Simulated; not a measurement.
# Ba2O6Ti2, r2SCAN +U: a self-consistent calculation at fixed positions

Program: an electronic-structure code (development build), plane waves with its own PAW datasets. The cell matches entry 4124842 of the Crystallography Open Database, at 0.960 times its volume per atom.

## Input

Lengths are in Å, energies in eV and positions fractional. Keys for the starting density, mixing and convergence are left out.

```yaml
crystal:
  lattice:
    - [3.97921825, 0.0, 0.0]
    - [0.0, 3.97921825, 0.0]
    - [0.0, 0.0, 7.9584365]
  atoms:
    - { symbol: Ba, position: [0.0, 0.0, 0.0] }
    - { symbol: Ba, position: [0.0, 0.0, 0.5] }
    - { symbol: O, position: [0.5, 0.5, 0.0] }
    - { symbol: O, position: [0.5, 0.5, 0.5] }
    - { symbol: O, position: [0.0, 0.5, 0.25] }
    - { symbol: O, position: [0.0, 0.5, 0.75] }
    - { symbol: O, position: [0.5, 0.0, 0.25] }
    - { symbol: O, position: [0.5, 0.0, 0.75] }
    - { symbol: Ti, position: [0.5, 0.5, 0.25] }
    - { symbol: Ti, position: [0.5, 0.5, 0.75] }
kpoints:
  mp_grid: { grid: [5, 5, 3], shift: [0.0, 0.0, 0.0] }
magnetization:
  spin_polarized: true
scf:
  occupations: { method: tetrahedron }
hamiltonian:
  pseudopotentials: { kind: paw }
  xc: r2scan
  hubbard:
    projectors: atomic
    sites: [{ species: Ti, l: d, u: 7.79, j: 0.86 }]
basis:
  ecutwfc: 500
```

## Result

- Free energy: -20352.3331 eV per cell, -2035.2333 eV per atom (its zero depends on the PAW datasets)
- Valence electrons: 80
- k-points at the start of the run: 12
- Spin: collinear, with every site's spin moment under 0.01 μB

Electrons near each atom are the smooth valence density's integral over a sphere (radii in Å: Ba 1.40, O 0.95, Ti 1.40). The spheres may overlap, only waves up to 11 Å⁻¹ are summed, and the values aren't ionic charges.

| Atom | Electrons |
|---|---|
| Ba 1 | 7.45 |
| Ba 2 | 7.45 |
| O 3 | 5.78 |
| O 4 | 5.78 |
| O 5 | 5.78 |
| O 6 | 5.78 |
| O 7 | 5.78 |
| O 8 | 5.78 |
| Ti 9 | 11.60 |
| Ti 10 | 11.60 |

Long-wave Fourier components of the smooth valence density, as its integral over the cell times exp(-iG·r), in electrons:

| h k l | d, Å | Re | Im |
|---|---|---|---|
| 0 0 2 | 3.979 | -16.9 | 0.00 |
| 0 1 0 | 3.979 | -16.9 | 0.00 |
| 1 0 0 | 3.979 | -16.9 | 0.00 |
| 0 1 2 | 2.814 | 10.7 | 0.00 |
| 0 1 -2 | 2.814 | 10.7 | 0.00 |
| 1 0 2 | 2.814 | 10.7 | 0.00 |
| 1 0 -2 | 2.814 | 10.7 | 0.00 |
| 1 1 0 | 2.814 | 10.7 | 0.00 |
| 1 -1 0 | 2.814 | 10.7 | 0.00 |
| 1 1 2 | 2.297 | 14.3 | 0.00 |
| 1 1 -2 | 2.297 | 14.3 | 0.00 |
| 1 -1 2 | 2.297 | 14.3 | 0.00 |
| 1 -1 -2 | 2.297 | 14.3 | 0.00 |
| 0 0 4 | 1.990 | 29.5 | 0.00 |

This state isn't known to be the ground state.
